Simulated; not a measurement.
# Ca4OSb2, a composed functional: a self-consistent calculation at fixed positions

Program: an electronic-structure code (development build), plane waves with its own PAW datasets. The cell is strained, with displaced atoms. It was generated, and needn't be a real material.

## Input

Lengths are in Å, energies in eV and positions fractional. Keys for the starting density, mixing and convergence are left out.

```yaml
crystal:
  lattice:
    - [-0.064352, 4.776667, 0.05455]
    - [4.729147, -0.064352, -0.022084]
    - [2.37098, 2.260856, -8.143624]
  atoms:
    - { symbol: Ca, position: [0.5054, 0.002937, 0.974931] }
    - { symbol: Ca, position: [0.984779, 0.511232, 0.997462] }
    - { symbol: Ca, position: [0.325048, 0.36332, 0.355686] }
    - { symbol: Ca, position: [0.662654, 0.643841, 0.684628] }
    - { symbol: O, position: [0.49544, 0.499669, 0.01345] }
    - { symbol: Sb, position: [0.155543, 0.094544, 0.743446] }
    - { symbol: Sb, position: [0.859582, 0.79649, 0.292333] }
kpoints:
  mp_grid: { grid: [4, 4, 3], shift: [0.0, 0.5, 0.0] }
magnetization:
  spin_polarized: false
scf:
  occupations: { method: fermi_dirac, width: 0.1064 }
  lower_state_search: "off"
hamiltonian:
  pseudopotentials: { kind: paw }
  xc: { exchange: { rpw86: 0.23, pbe: 0.77 }, correlation: pbe }
basis:
  ecutwfc: 420
```

## Result

- Free energy: -20853.8558 eV per cell, -2979.1223 eV per atom (its zero depends on the PAW datasets)
- Energy extrapolated to zero smearing: -20853.8552 eV per cell
- Valence electrons: 76
- k-points at the start of the run: 24
- Spin: not polarised

Electrons near each atom are the smooth valence density's integral over a sphere (radii in Å: Ca 1.40, O 0.95, Sb 1.40). The spheres may overlap, only waves up to 11 Å⁻¹ are summed, and the values aren't ionic charges.

| Atom | Electrons |
|---|---|
| Ca 1 | 8.60 |
| Ca 2 | 8.58 |
| Ca 3 | 8.38 |
| Ca 4 | 8.39 |
| O 5 | 5.61 |
| Sb 6 | 13.32 |
| Sb 7 | 13.22 |

Long-wave Fourier components of the smooth valence density, as its integral over the cell times exp(-iG·r), in electrons:

| h k l | d, Å | Re | Im |
|---|---|---|---|
| 0 0 1 | 8.158 | 10.4 | 2.60 |
| 1 0 0 | 4.611 | 1.50 | -0.14 |
| 1 0 1 | 4.554 | 3.61 | -1.80 |
| 0 1 1 | 4.552 | 5.83 | 6.44 |
| 0 1 0 | 4.530 | -1.61 | 5.32 |
| 0 0 2 | 4.079 | -8.23 | 7.95 |
| 1 0 -1 | 3.630 | -10.6 | 2.08 |
| 0 1 2 | 3.584 | -9.69 | -2.38 |
| 0 1 -1 | 3.552 | -8.85 | -7.66 |
| 1 0 2 | 3.548 | -8.30 | 1.52 |
| 1 -1 0 | 3.405 | 22.9 | -7.59 |
| 1 1 1 | 3.315 | 23.3 | 1.01 |
| 1 -1 -1 | 3.168 | -17.1 | -0.09 |
| 1 -1 1 | 3.118 | -13.4 | -0.42 |

This state isn't known to be the ground state.
